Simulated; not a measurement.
# Al2P2Mg, r2SCAN: a self-consistent calculation at fixed positions

Program: an electronic-structure code (development build), plane waves with its own PAW datasets. The cell is a known structure type with other elements put in, at an estimated volume. It was generated, and needn't be a real material.

## Input

Lengths are in Å, energies in eV and positions fractional. Keys for the starting density, mixing and convergence are left out.

```yaml
crystal:
  lattice:
    - [3.685982, 0.0, 0.0]
    - [-1.842991, 3.192157, 0.0]
    - [0.0, 0.0, 6.349233]
  atoms:
    - { symbol: Al, position: [0.33333, 0.66667, 0.3773] }
    - { symbol: Al, position: [0.66667, 0.33333, 0.6227] }
    - { symbol: P, position: [0.33333, 0.66667, 0.7346] }
    - { symbol: P, position: [0.66667, 0.33333, 0.2654] }
    - { symbol: Mg, position: [0.0, 0.0, 0.0] }
kpoints:
  mp_grid: { grid: [6, 6, 3], shift: [0.0, 0.0, 0.5] }
magnetization:
  spin_polarized: false
scf:
  occupations: { method: fermi_dirac }
  lower_state_search: "off"
hamiltonian:
  pseudopotentials: { kind: paw }
  xc: r2scan
basis:
  ecutwfc: 500
```

## Result

- Free energy: -4525.3674 eV per cell, -905.0735 eV per atom (its zero depends on the PAW datasets)
- Energy extrapolated to zero smearing: -4525.3348 eV per cell
- Valence electrons: 26
- k-points at the start of the run: 17
- Spin: not polarised

Electrons near each atom are the smooth valence density's integral over a sphere (radii in Å: Al 1.40, P 1.39, Mg 1.40). The spheres may overlap, only waves up to 11 Å⁻¹ are summed, and the values aren't ionic charges.

| Atom | Electrons |
|---|---|
| Al 1 | 2.96 |
| Al 2 | 2.96 |
| P 3 | 5.18 |
| P 4 | 5.18 |
| Mg 5 | 9.02 |

Long-wave Fourier components of the smooth valence density, as its integral over the cell times exp(-iG·r), in electrons:

| h k l | d, Å | Re | Im |
|---|---|---|---|
| 0 0 1 | 6.349 | 5.18 | 0.00 |
| 1 0 0 | 3.192 | 4.50 | 0.00 |
| 0 1 0 | 3.192 | 4.50 | 0.00 |
| 1 -1 0 | 3.192 | 4.50 | 0.00 |
| 0 0 2 | 3.175 | 3.33 | 0.00 |
| 1 0 1 | 2.852 | 9.75 | 0.00 |
| 1 0 -1 | 2.852 | 5.00 | 0.00 |
| 0 1 1 | 2.852 | 5.00 | 0.00 |
| 0 1 -1 | 2.852 | 9.75 | 0.00 |
| 1 -1 1 | 2.852 | 5.00 | 0.00 |
| 1 -1 -1 | 2.852 | 9.75 | 0.00 |
| 0 1 2 | 2.251 | 7.20 | 0.00 |
| 0 1 -2 | 2.251 | 6.51 | 0.00 |
| 1 0 2 | 2.251 | 6.51 | 0.00 |

This state isn't known to be the ground state.
